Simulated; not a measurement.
# K2TiF6, PBE: a self-consistent calculation at fixed positions

Program: an electronic-structure code (development build), plane waves with its own PAW datasets. The cell is a known structure type with other elements put in, at an estimated volume. It was generated, and needn't be a real material.

## Input

Lengths are in Å, energies in eV and positions fractional. Keys for the starting density, mixing and convergence are left out.

```yaml
crystal:
  lattice:
    - [3.243256, 5.617484, 0.0]
    - [-3.243256, 5.617484, 0.0]
    - [0.0, 0.0, 3.711076]
  atoms:
    - { symbol: K, position: [0.3333, 0.3334, 0.5] }
    - { symbol: K, position: [0.6667, 0.6666, 0.5] }
    - { symbol: Ti, position: [0.0, 0.0, 0.0] }
    - { symbol: F, position: [0.233, 0.767, 0.5] }
    - { symbol: F, position: [0.767, 0.0, 0.5] }
    - { symbol: F, position: [0.0, 0.233, 0.5] }
    - { symbol: F, position: [0.662, 0.338, 0.0] }
    - { symbol: F, position: [0.338, 0.0, 0.0] }
    - { symbol: F, position: [0.0, 0.662, 0.0] }
kpoints:
  mp_grid: { grid: [3, 3, 5], shift: [0.0, 0.0, 0.0] }
magnetization:
  spin_polarized: false
scf:
  occupations: { method: fermi_dirac, width: 0.0246 }
  lower_state_search: "off"
hamiltonian:
  pseudopotentials: { kind: paw }
  xc: pbe
basis:
  ecutwfc: 420
```

## Result

- Free energy: -10434.0617 eV per cell, -1159.3402 eV per atom (its zero depends on the PAW datasets)
- Energy extrapolated to zero smearing: -10434.0617 eV per cell
- Valence electrons: 72
- k-points at the start of the run: 12
- Spin: not polarised

Electrons near each atom are the smooth valence density's integral over a sphere (radii in Å: K 1.40, Ti 1.40, F 0.96). The spheres may overlap, only waves up to 11 Å⁻¹ are summed, and the values aren't ionic charges.

| Atom | Electrons |
|---|---|
| K 1 | 7.87 |
| K 2 | 7.87 |
| Ti 3 | 10.19 |
| F 4 | 6.64 |
| F 5 | 6.64 |
| F 6 | 6.64 |
| F 7 | 6.62 |
| F 8 | 6.62 |
| F 9 | 6.62 |

Long-wave Fourier components of the smooth valence density, as the integral over the cell of the density times exp(-iG·r), in electrons:

| h k l | d, Å | Re | Im |
|---|---|---|---|
| 0 1 0 | 5.617 | 10.1 | 0.00 |
| 1 1 0 | 5.617 | 10.1 | 0.00 |
| 1 0 0 | 5.617 | 10.1 | 0.00 |
| 0 0 1 | 3.711 | -4.06 | 0.00 |
| 1 2 0 | 3.243 | 5.26 | -4.78 |
| 1 -1 0 | 3.243 | 5.26 | -4.78 |
| 2 1 0 | 3.243 | 5.26 | 4.78 |
| 0 1 1 | 3.096 | 5.32 | 0.00 |
| 0 1 -1 | 3.096 | 5.32 | 0.00 |
| 1 0 1 | 3.096 | 5.31 | 0.00 |
| 1 0 -1 | 3.096 | 5.31 | 0.00 |
| 1 1 1 | 3.096 | 5.31 | 0.00 |
| 1 1 -1 | 3.096 | 5.31 | 0.00 |
| 0 2 0 | 2.809 | -2.69 | 0.00 |

This state isn't known to be the ground state.
